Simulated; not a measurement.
# AgLa, r2SCAN: a self-consistent calculation at fixed positions

Program: an electronic-structure code (development build), plane waves with its own PAW datasets. The cell matches entry 9008798 of the Crystallography Open Database, at 0.972 times its volume per atom.

## Input

Lengths are in Å, energies in eV and positions fractional. Keys for the starting density, mixing and convergence are left out.

```yaml
crystal:
  lattice:
    - [3.72402, 0.0, 0.0]
    - [0.0, 3.72402, 0.0]
    - [0.0, 0.0, 3.72402]
  atoms:
    - { symbol: Ag, position: [0.0, 0.0, 0.0] }
    - { symbol: La, position: [0.5, 0.5, 0.5] }
kpoints:
  mp_grid: { grid: [5, 5, 5], shift: [0.0, 0.0, 0.0] }
magnetization:
  spin_polarized: false
scf:
  occupations: { method: fermi_dirac }
  lower_state_search: "off"
hamiltonian:
  pseudopotentials: { kind: paw }
  xc: r2scan
basis:
  ecutwfc: 500
```

## Result

- Free energy: -13869.1089 eV per cell, -6934.5544 eV per atom (its zero depends on the PAW datasets)
- Energy extrapolated to zero smearing: -13869.0762 eV per cell
- Valence electrons: 30
- k-points at the start of the run: 10
- Spin: not polarised

Electrons near each atom are the smooth valence density's integral over a sphere (radii in Å: Ag 1.40, La 1.40). The spheres may overlap, only waves up to 11 Å⁻¹ are summed, and the values aren't ionic charges.

| Atom | Electrons |
|---|---|
| Ag 1 | 18.18 |
| La 2 | 8.21 |

Long-wave Fourier components of the smooth valence density, as its integral over the cell times exp(-iG·r), in electrons:

| h k l | d, Å | Re | Im |
|---|---|---|---|
| 0 0 1 | 3.724 | 9.08 | 0.00 |
| 0 1 0 | 3.724 | 9.08 | 0.00 |
| 1 0 0 | 3.724 | 9.08 | 0.00 |
| 0 1 1 | 2.633 | 14.4 | 0.00 |
| 0 1 -1 | 2.633 | 14.4 | 0.00 |
| 1 0 1 | 2.633 | 14.4 | 0.00 |
| 1 0 -1 | 2.633 | 14.4 | 0.00 |
| 1 1 0 | 2.633 | 14.4 | 0.00 |
| 1 -1 0 | 2.633 | 14.4 | 0.00 |
| 1 1 1 | 2.150 | 7.15 | 0.00 |
| 1 1 -1 | 2.150 | 7.15 | 0.00 |
| 1 -1 1 | 2.150 | 7.15 | 0.00 |
| 1 -1 -1 | 2.150 | 7.15 | 0.00 |
| 0 0 2 | 1.862 | 8.47 | 0.00 |

This state isn't known to be the ground state.
